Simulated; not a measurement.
# KCrF6, a composed functional +U: a self-consistent calculation at fixed positions

Program: an electronic-structure code (development build), plane waves with its own PAW datasets. The cell is a known structure type with other elements put in, at an estimated volume. It was generated, and needn't be a real material.

## Input

Lengths are in Å, energies in eV and positions fractional. Keys for the starting density, mixing and convergence are left out.

```yaml
crystal:
  lattice:
    - [3.6407769, 2.10199883, 2.40274406]
    - [-3.6407769, 2.10199883, 2.40274406]
    - [0.0, -4.20400782, 2.40274406]
  atoms:
    - { symbol: K, position: [0.5, 0.50001, 0.5] }
    - { symbol: Cr, position: [0.0, 0.0, 0.0] }
    - { symbol: F, position: [0.2673, 0.2254, 0.9216] }
    - { symbol: F, position: [0.9216, 0.2673, 0.2254] }
    - { symbol: F, position: [0.2254, 0.9216, 0.2673] }
    - { symbol: F, position: [0.7327, 0.7746, 0.0784] }
    - { symbol: F, position: [0.0784, 0.7327, 0.7746] }
    - { symbol: F, position: [0.7746, 0.0784, 0.7327] }
kpoints:
  mp_grid: { grid: [4, 4, 4], shift: [0.5, 0.5, 0.5] }
magnetization:
  spin_polarized: false
scf:
  occupations: { method: fermi_dirac, width: 0.094 }
  lower_state_search: "off"
hamiltonian:
  pseudopotentials: { kind: paw }
  xc: { exchange: pbe, correlation: none }
  hubbard:
    projectors: all-electron-ortho-atomic
    sites: [{ species: Cr, l: d, u_eff: 4.07 }]
basis:
  ecutwfc: 420
```

## Result

- Free energy: -9662.3148 eV per cell, -1207.7893 eV per atom (its zero depends on the PAW datasets)
- Energy extrapolated to zero smearing: -9662.2463 eV per cell
- Valence electrons: 65
- k-points at the start of the run: 12
- Spin: not polarised

Electrons near each atom are the smooth valence density's integral over a sphere (radii in Å: K 1.40, Cr 1.40, F 0.96). The spheres may overlap, only waves up to 11 Å⁻¹ are summed, and the values aren't ionic charges.

| Atom | Electrons |
|---|---|
| K 1 | 7.79 |
| Cr 2 | 17.73 |
| F 3 | 6.75 |
| F 4 | 6.75 |
| F 5 | 6.75 |
| F 6 | 6.75 |
| F 7 | 6.75 |
| F 8 | 6.75 |

Eigenvalues of the Hubbard occupation matrices (for one spin):

- Cr 2 3d: 0.30 0.30 0.38 0.38 0.66

Long-wave Fourier components of the smooth valence density, as its integral over the cell times exp(-iG·r), in electrons:

| h k l | d, Å | Re | Im |
|---|---|---|---|
| 0 0 1 | 4.746 | 16.2 | 0.00 |
| 0 1 0 | 4.746 | 16.2 | 0.00 |
| 1 0 0 | 4.746 | 16.2 | 0.00 |
| 0 1 -1 | 3.641 | 16.7 | 0.00 |
| 1 0 -1 | 3.641 | 16.7 | 0.00 |
| 1 -1 0 | 3.641 | 16.7 | 0.00 |
| 0 1 1 | 3.129 | 14.2 | 0.00 |
| 1 0 1 | 3.129 | 14.2 | 0.00 |
| 1 1 0 | 3.129 | 14.2 | 0.00 |
| 1 1 -1 | 2.889 | 12.5 | 0.00 |
| 1 -1 1 | 2.889 | 12.5 | 0.00 |
| 1 -1 -1 | 2.889 | 12.5 | 0.00 |
| 1 1 1 | 2.403 | -20.6 | 0.00 |
| 0 0 2 | 2.373 | -1.39 | 0.00 |

This state isn't known to be the ground state.
